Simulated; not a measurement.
# Lu2Na2S4, r2SCAN: a self-consistent calculation at fixed positions

Program: an electronic-structure code (development build), plane waves with its own PAW datasets. The cell is a slab in vacuum. It was generated, and needn't be a real material.

## Input

Lengths are in Å, energies in eV and positions fractional. Keys for the starting density, mixing and convergence are left out.

```yaml
crystal:
  lattice:
    - [3.968156, 0.0, 0.0]
    - [-2.046495, 3.335967, 0.0]
    - [0.0, 0.0, 24.312517]
  atoms:
    - { symbol: Lu, position: [0.348978, 0.670866, 0.106972] }
    - { symbol: Lu, position: [0.041667, 0.114139, 0.378187] }
    - { symbol: Na, position: [0.805233, 0.409482, 0.241662] }
    - { symbol: Na, position: [0.341679, 0.819643, 0.527666] }
    - { symbol: S, position: [0.065062, 0.027776, 0.160478] }
    - { symbol: S, position: [0.670675, 0.400698, 0.447377] }
    - { symbol: S, position: [0.714657, 0.283085, 0.035287] }
    - { symbol: S, position: [0.332974, 0.72746, 0.311899] }
kpoints:
  mp_grid: { grid: [5, 5, 1], shift: [0.0, 0.0, 0.0] }
magnetization:
  spin_polarized: false
scf:
  occupations: { method: methfessel_paxton, width: 0.0122 }
  lower_state_search: "off"
hamiltonian:
  pseudopotentials: { kind: paw }
  xc: r2scan
basis:
  ecutwfc: 500
```

## Result

- Free energy: -36101.2237 eV per cell, -4512.6530 eV per atom (its zero depends on the PAW datasets)
- Energy extrapolated to zero smearing: -36101.2236 eV per cell
- Valence electrons: 92
- k-points at the start of the run: 13
- Spin: not polarised

Electrons near each atom are the smooth valence density's integral over a sphere (radii in Å: Lu 1.40, Na 1.40, S 1.32). The spheres may overlap, only waves up to 11 Å⁻¹ are summed, and the values aren't ionic charges.

| Atom | Electrons |
|---|---|
| Lu 1 | 22.86 |
| Lu 2 | 22.73 |
| Na 3 | 8.33 |
| Na 4 | 8.18 |
| S 5 | 5.52 |
| S 6 | 5.36 |
| S 7 | 5.16 |
| S 8 | 5.42 |

Long-wave Fourier components of the smooth valence density, as its integral over the cell times exp(-iG·r), in electrons:

| h k l | d, Å | Re | Im |
|---|---|---|---|
| 0 0 1 | 24.312 | -5.61 | -53.7 |
| 0 0 2 | 12.156 | 9.13 | -3.30 |
| 0 0 3 | 8.104 | -2.30 | -32.4 |
| 0 0 4 | 6.078 | -26.7 | -11.4 |
| 0 0 5 | 4.862 | -7.66 | 13.6 |
| 0 0 6 | 4.052 | -12.1 | -9.13 |
| 0 0 7 | 3.473 | -10.3 | 35.3 |
| 1 -1 0 | 3.438 | -6.77 | 18.0 |
| 1 -1 1 | 3.405 | -0.11 | 4.96 |
| 1 -1 -1 | 3.405 | -22.7 | 8.10 |
| 1 0 0 | 3.382 | 4.73 | -17.1 |
| 1 0 1 | 3.350 | -21.2 | -10.4 |
| 1 0 -1 | 3.350 | -7.09 | 7.52 |
| 0 1 0 | 3.336 | 1.57 | 4.22 |

This state isn't known to be the ground state.
